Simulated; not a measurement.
# ClBi2O4Yb, PBE: a self-consistent calculation at fixed positions

Program: an electronic-structure code (development build), plane waves with its own PAW datasets. The cell is strained, with displaced atoms. It was generated, and needn't be a real material.

## Input

Lengths are in Å, energies in eV and positions fractional. Keys for the starting density, mixing and convergence are left out.

```yaml
crystal:
  lattice:
    - [3.870157, -0.019473, 0.023694]
    - [-0.019473, 3.838785, 0.005702]
    - [0.054828, 0.013195, 8.967263]
  atoms:
    - { symbol: Cl, position: [0.993459, 0.009791, 0.498285] }
    - { symbol: Bi, position: [0.490625, 0.474389, 0.713224] }
    - { symbol: Bi, position: [0.513375, 0.504979, 0.274874] }
    - { symbol: O, position: [0.508975, 0.994116, 0.84228] }
    - { symbol: O, position: [0.999528, 0.493035, 0.842551] }
    - { symbol: O, position: [0.5032, 0.99519, 0.145615] }
    - { symbol: O, position: [0.982002, 0.495216, 0.15264] }
    - { symbol: Yb, position: [0.980055, 0.005348, 0.990879] }
kpoints:
  mp_grid: { grid: [5, 5, 2], shift: [0.5, 0.5, 0.0] }
magnetization:
  spin_polarized: false
scf:
  occupations: { method: fermi_dirac }
  lower_state_search: "off"
hamiltonian:
  pseudopotentials: { kind: paw }
  xc: pbe
basis:
  ecutwfc: 420
```

## Result

- Free energy: -41941.8211 eV per cell, -5242.7276 eV per atom (its zero depends on the PAW datasets)
- Energy extrapolated to zero smearing: -41941.6899 eV per cell
- Valence electrons: 85
- k-points at the start of the run: 26
- Spin: not polarised

Electrons near each atom are the smooth valence density's integral over a sphere (radii in Å: Cl 1.28, Bi 1.40, O 0.95, Yb 1.40). The spheres may overlap, only waves up to 11 Å⁻¹ are summed, and the values aren't ionic charges.

| Atom | Electrons |
|---|---|
| Cl 1 | 6.19 |
| Bi 2 | 12.72 |
| Bi 3 | 12.77 |
| O 4 | 5.69 |
| O 5 | 5.69 |
| O 6 | 5.68 |
| O 7 | 5.69 |
| Yb 8 | 22.05 |

Long-wave Fourier components of the smooth valence density, as its integral over the cell times exp(-iG·r), in electrons:

| h k l | d, Å | Re | Im |
|---|---|---|---|
| 0 0 1 | 8.967 | 24.2 | 1.38 |
| 0 0 2 | 4.483 | -2.56 | 0.49 |
| 1 0 0 | 3.870 | 3.72 | 3.73 |
| 0 1 0 | 3.839 | 3.95 | -2.19 |
| 1 0 1 | 3.569 | 18.3 | 3.60 |
| 1 0 -1 | 3.537 | 15.4 | 1.62 |
| 0 1 1 | 3.533 | 19.0 | 1.31 |
| 0 1 -1 | 3.525 | 15.5 | -1.41 |
| 0 0 3 | 2.989 | 3.72 | 2.26 |
| 1 0 2 | 2.947 | 32.9 | 4.77 |
| 0 1 2 | 2.920 | 33.2 | 2.92 |
| 1 0 -2 | 2.912 | 33.1 | -1.45 |
| 0 1 -2 | 2.912 | 34.1 | -2.65 |
| 1 -1 0 | 2.739 | 15.5 | 2.12 |

This state isn't known to be the ground state.
